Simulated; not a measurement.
# Na2H2, r2SCAN: a self-consistent calculation at fixed positions

Program: an electronic-structure code (development build), plane waves with its own PAW datasets. The cell is strained, with displaced atoms. It was generated, and needn't be a real material.

## Input

Lengths are in Å, energies in eV and positions fractional. Keys for the starting density, mixing and convergence are left out.

```yaml
crystal:
  lattice:
    - [-2.446717, 0.037823, 2.398823]
    - [2.488956, -0.001603, 2.441063]
    - [-0.039426, 4.840565, 0.03622]
  atoms:
    - { symbol: Na, position: [0.982993, 0.993193, 0.001858] }
    - { symbol: Na, position: [0.539235, 0.538681, 0.530078] }
    - { symbol: H, position: [0.987915, 0.014183, 0.512221] }
    - { symbol: H, position: [0.486634, 0.46227, 0.005052] }
kpoints:
  mp_grid: { grid: [5, 5, 4], shift: [0.0, 0.0, 0.5] }
magnetization:
  spin_polarized: false
scf:
  occupations: { method: fermi_dirac, width: 0.0896 }
  lower_state_search: "off"
hamiltonian:
  pseudopotentials: { kind: paw }
  xc: r2scan
basis:
  ecutwfc: 500
```

## Result

- Free energy: -3010.1921 eV per cell, -752.5480 eV per atom (its zero depends on the PAW datasets)
- Energy extrapolated to zero smearing: -3010.1921 eV per cell
- Valence electrons: 20
- k-points at the start of the run: 50
- Spin: not polarised

Electrons near each atom are the smooth valence density's integral over a sphere (radii in Å: Na 1.40, H 0.66). The spheres may overlap, only waves up to 11 Å⁻¹ are summed, and the values aren't ionic charges.

| Atom | Electrons |
|---|---|
| Na 1 | 8.26 |
| Na 2 | 8.27 |
| H 3 | 0.63 |
| H 4 | 0.63 |

Long-wave Fourier components of the smooth valence density, as its integral over the cell times exp(-iG·r), in electrons:

| h k l | d, Å | Re | Im |
|---|---|---|---|
| 0 0 1 | 4.840 | 0.14 | 1.41 |
| 0 1 0 | 3.486 | 0.23 | 1.69 |
| 1 0 0 | 3.425 | 0.17 | 2.45 |
| 0 1 -1 | 2.829 | 11.4 | -0.20 |
| 0 1 1 | 2.828 | 10.8 | -2.56 |
| 1 0 1 | 2.825 | 10.8 | -2.17 |
| 1 0 -1 | 2.767 | 11.3 | 0.18 |
| 1 -1 0 | 2.467 | 13.5 | 0.38 |
| 0 0 2 | 2.420 | 13.0 | -2.51 |
| 1 1 0 | 2.420 | 12.6 | -1.74 |
| 1 -1 1 | 2.213 | 0.09 | 1.26 |
| 1 -1 -1 | 2.184 | 0.09 | -0.82 |
| 1 1 1 | 2.177 | 1.18 | 4.54 |
| 1 1 -1 | 2.151 | 0.15 | 2.70 |

This state isn't known to be the ground state.
